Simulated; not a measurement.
# Sc3RhC4, PBE0: a self-consistent calculation at fixed positions

Program: an electronic-structure code (development build), plane waves with its own PAW datasets. The cell is a known structure type with other elements put in, at an estimated volume. It was generated, and needn't be a real material.

## Input

Lengths are in Å, energies in eV and positions fractional. Keys for the starting density, mixing and convergence are left out.

```yaml
crystal:
  lattice:
    - [0.0, 4.531347, 0.0]
    - [3.342086, 0.0, 0.0]
    - [1.671043, 2.265674, -6.250639]
  atoms:
    - { symbol: Sc, position: [0.5, 0.0, 0.0] }
    - { symbol: Sc, position: [0.19002, 0.19002, 0.61996] }
    - { symbol: Sc, position: [0.80998, 0.80998, 0.38004] }
    - { symbol: Rh, position: [0.0, 0.5, 0.0] }
    - { symbol: C, position: [0.5298, 0.3708, 0.2584] }
    - { symbol: C, position: [0.2118, 0.3708, 0.2584] }
    - { symbol: C, position: [0.4702, 0.6292, 0.7416] }
    - { symbol: C, position: [0.7882, 0.6292, 0.7416] }
kpoints:
  mp_grid: { grid: [3, 4, 2], shift: [0, 0, 0] }
magnetization:
  spin_polarized: false
scf:
  occupations: { method: fermi_dirac }
hamiltonian:
  pseudopotentials: { kind: paw }
  xc: pbe0
basis:
  ecutwfc: 420
```

## Result

The hybrid ran on the mesh above. Its free energy and density were then corrected to a 4×6×3 mesh, by adding the change that a PBE run showed between the two meshes.

- Free energy: -13821.2344 eV per cell, -1727.6543 eV per atom (its zero depends on the PAW datasets)
- Valence electrons: 66
- k-points at the start of the run: 14
- Spin: not polarised

Electrons near each atom are the smooth valence density's integral over a sphere (radii in Å: Sc 1.40, Rh 1.40, C 1.06). The spheres may overlap, only waves up to 11 Å⁻¹ are summed, and the values aren't ionic charges.

| Atom | Electrons |
|---|---|
| Sc 1 | 9.82 |
| Sc 2 | 9.74 |
| Sc 3 | 9.74 |
| Rh 4 | 16.57 |
| C 5 | 4.11 |
| C 6 | 4.11 |
| C 7 | 4.11 |
| C 8 | 4.11 |

Long-wave Fourier components of the smooth valence density, as its integral over the cell times exp(-iG·r), in electrons:

| h k l | d, Å | Re | Im |
|---|---|---|---|
| 0 0 1 | 6.251 | 10.1 | 0.00 |
| 1 0 0 | 4.260 | 6.76 | 0.00 |
| 1 0 1 | 4.260 | 6.76 | 0.00 |
| 0 1 0 | 3.229 | -6.64 | 0.00 |
| 0 1 1 | 3.229 | -6.64 | 0.00 |
| 0 0 2 | 3.125 | 8.67 | 0.00 |
| 1 0 2 | 3.067 | -3.13 | 0.00 |
| 1 0 -1 | 3.067 | -3.13 | 0.00 |
| 1 1 1 | 2.690 | 0.59 | 0.00 |
| 1 -1 0 | 2.690 | 0.59 | 0.00 |
| 0 1 2 | 2.607 | -7.60 | 0.00 |
| 0 1 -1 | 2.607 | -7.59 | 0.00 |
| 1 1 0 | 2.471 | -21.9 | 0.00 |
| 1 -1 1 | 2.471 | -21.9 | 0.00 |

This state isn't known to be the ground state.
